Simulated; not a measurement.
# Os2Mo6, BLYP with spin-orbit coupling: a self-consistent calculation at fixed positions

Program: an electronic-structure code (development build), plane waves with its own PAW datasets. The cell is strained, with displaced atoms. It was generated, and needn't be a real material.

## Input

Lengths are in Å, energies in eV and positions fractional. Keys for the starting density, mixing and convergence are left out.

```yaml
crystal:
  lattice:
    - [4.904668, -0.007658, -0.044556]
    - [-0.007658, 5.024449, -0.016394]
    - [-0.044556, -0.016394, 5.063839]
  atoms:
    - { symbol: Os, position: [0.017186, 0.996813, 0.981783] }
    - { symbol: Os, position: [0.498179, 0.507308, 0.527105] }
    - { symbol: Mo, position: [0.216466, 0.983168, 0.520966] }
    - { symbol: Mo, position: [0.506634, 0.740505, 0.031379] }
    - { symbol: Mo, position: [0.729074, 0.020009, 0.517151] }
    - { symbol: Mo, position: [0.500664, 0.247609, 0.99788] }
    - { symbol: Mo, position: [0.996026, 0.511834, 0.758638] }
    - { symbol: Mo, position: [0.999077, 0.49421, 0.236478] }
kpoints:
  mp_grid: { grid: [4, 4, 4], shift: [0.5, 0.0, 0.0] }
magnetization:
  noncollinear: true
  spin_orbit: true
scf:
  occupations: { method: fermi_dirac, width: 0.0208 }
hamiltonian:
  pseudopotentials: { kind: paw_fr }
  xc: blyp
basis:
  ecutwfc: 420
```

## Result

- Free energy: -52699.0522 eV per cell, -6587.3815 eV per atom (its zero depends on the PAW datasets)
- Energy extrapolated to zero smearing: -52699.0459 eV per cell
- Valence electrons: 116
- k-points at the start of the run: 32
- Spin: spinor wavefunctions, with every site's spin moment under 0.01 μB

Electrons near each atom are the smooth valence density's integral over a sphere (radii in Å: Os 1.40, Mo 1.40). The spheres may overlap, only waves up to 11 Å⁻¹ are summed, and the values aren't ionic charges.

| Atom | Electrons |
|---|---|
| Os 1 | 15.12 |
| Os 2 | 15.04 |
| Mo 3 | 13.00 |
| Mo 4 | 12.91 |
| Mo 5 | 12.96 |
| Mo 6 | 12.91 |
| Mo 7 | 12.98 |
| Mo 8 | 12.88 |

Long-wave Fourier components of the smooth valence density, as its integral over the cell times exp(-iG·r), in electrons:

| h k l | d, Å | Re | Im |
|---|---|---|---|
| 0 0 1 | 5.063 | 1.61 | 4.33 |
| 0 1 0 | 5.024 | -0.61 | 1.04 |
| 1 0 0 | 4.904 | 0.81 | -0.53 |
| 0 1 -1 | 3.578 | 0.63 | -1.98 |
| 0 1 1 | 3.555 | 2.20 | 1.43 |
| 1 0 -1 | 3.554 | 3.30 | -1.94 |
| 1 -1 0 | 3.515 | 2.41 | -1.66 |
| 1 1 0 | 3.504 | 5.84 | -0.76 |
| 1 0 1 | 3.491 | 3.77 | 0.44 |
| 1 1 -1 | 2.905 | -1.27 | -3.50 |
| 1 -1 -1 | 2.899 | -2.13 | -3.88 |
| 1 -1 1 | 2.876 | 3.41 | 0.60 |
| 1 1 1 | 2.858 | -5.16 | 2.00 |
| 0 0 2 | 2.532 | 26.3 | -6.49 |

This state isn't known to be the ground state.
